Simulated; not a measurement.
# KRbTe3, a composed functional: a self-consistent calculation at fixed positions

Program: an electronic-structure code (development build), plane waves with its own PAW datasets. The cell is a known structure type with other elements put in, at an estimated volume. It was generated, and needn't be a real material.

## Input

Lengths are in Å, energies in eV and positions fractional. Keys for the starting density, mixing and convergence are left out.

```yaml
crystal:
  lattice:
    - [5.896327, 0.0, 0.0]
    - [0.0, 5.896327, 0.0]
    - [0.0, 0.0, 5.896327]
  atoms:
    - { symbol: K, position: [0.0, 0.0, 0.0] }
    - { symbol: Rb, position: [0.5, 0.5, 0.5] }
    - { symbol: Te, position: [0.5, 0.0, 0.0] }
    - { symbol: Te, position: [0.0, 0.5, 0.0] }
    - { symbol: Te, position: [0.0, 0.0, 0.5] }
kpoints:
  mp_grid: { grid: [3, 3, 3], shift: [0.0, 0.0, 0.0] }
magnetization:
  spin_polarized: false
scf:
  occupations: { method: fermi_dirac }
  lower_state_search: "off"
hamiltonian:
  pseudopotentials: { kind: paw }
  xc: { exchange: { slater: 0.59, pbe: 0.41 }, correlation: pbe }
basis:
  ecutwfc: 420
```

## Result

- Free energy: -25250.2732 eV per cell, -5050.0546 eV per atom (its zero depends on the PAW datasets)
- Energy extrapolated to zero smearing: -25250.1931 eV per cell
- Valence electrons: 66
- k-points at the start of the run: 4
- Spin: not polarised

Electrons near each atom are the smooth valence density's integral over a sphere (radii in Å: K 1.40, Rb 1.40, Te 1.40). The spheres may overlap, only waves up to 11 Å⁻¹ are summed, and the values aren't ionic charges.

| Atom | Electrons |
|---|---|
| K 1 | 8.12 |
| Rb 2 | 7.42 |
| Te 3 | 13.93 |
| Te 4 | 13.93 |
| Te 5 | 13.93 |

Long-wave Fourier components of the smooth valence density, as its integral over the cell times exp(-iG·r), in electrons:

| h k l | d, Å | Re | Im |
|---|---|---|---|
| 0 0 1 | 5.896 | 14.2 | 0.00 |
| 0 1 0 | 5.896 | 14.2 | 0.00 |
| 1 0 0 | 5.896 | 14.2 | 0.00 |
| 0 1 1 | 4.169 | 0.33 | 0.00 |
| 0 1 -1 | 4.169 | 0.33 | 0.00 |
| 1 0 1 | 4.169 | 0.33 | 0.00 |
| 1 0 -1 | 4.169 | 0.33 | 0.00 |
| 1 1 0 | 4.169 | 0.33 | 0.00 |
| 1 -1 0 | 4.169 | 0.33 | 0.00 |
| 1 1 1 | 3.404 | -30.2 | 0.00 |
| 1 1 -1 | 3.404 | -30.2 | 0.00 |
| 1 -1 1 | 3.404 | -30.2 | 0.00 |
| 1 -1 -1 | 3.404 | -30.2 | 0.00 |
| 0 0 2 | 2.948 | 36.5 | 0.00 |

This state isn't known to be the ground state.
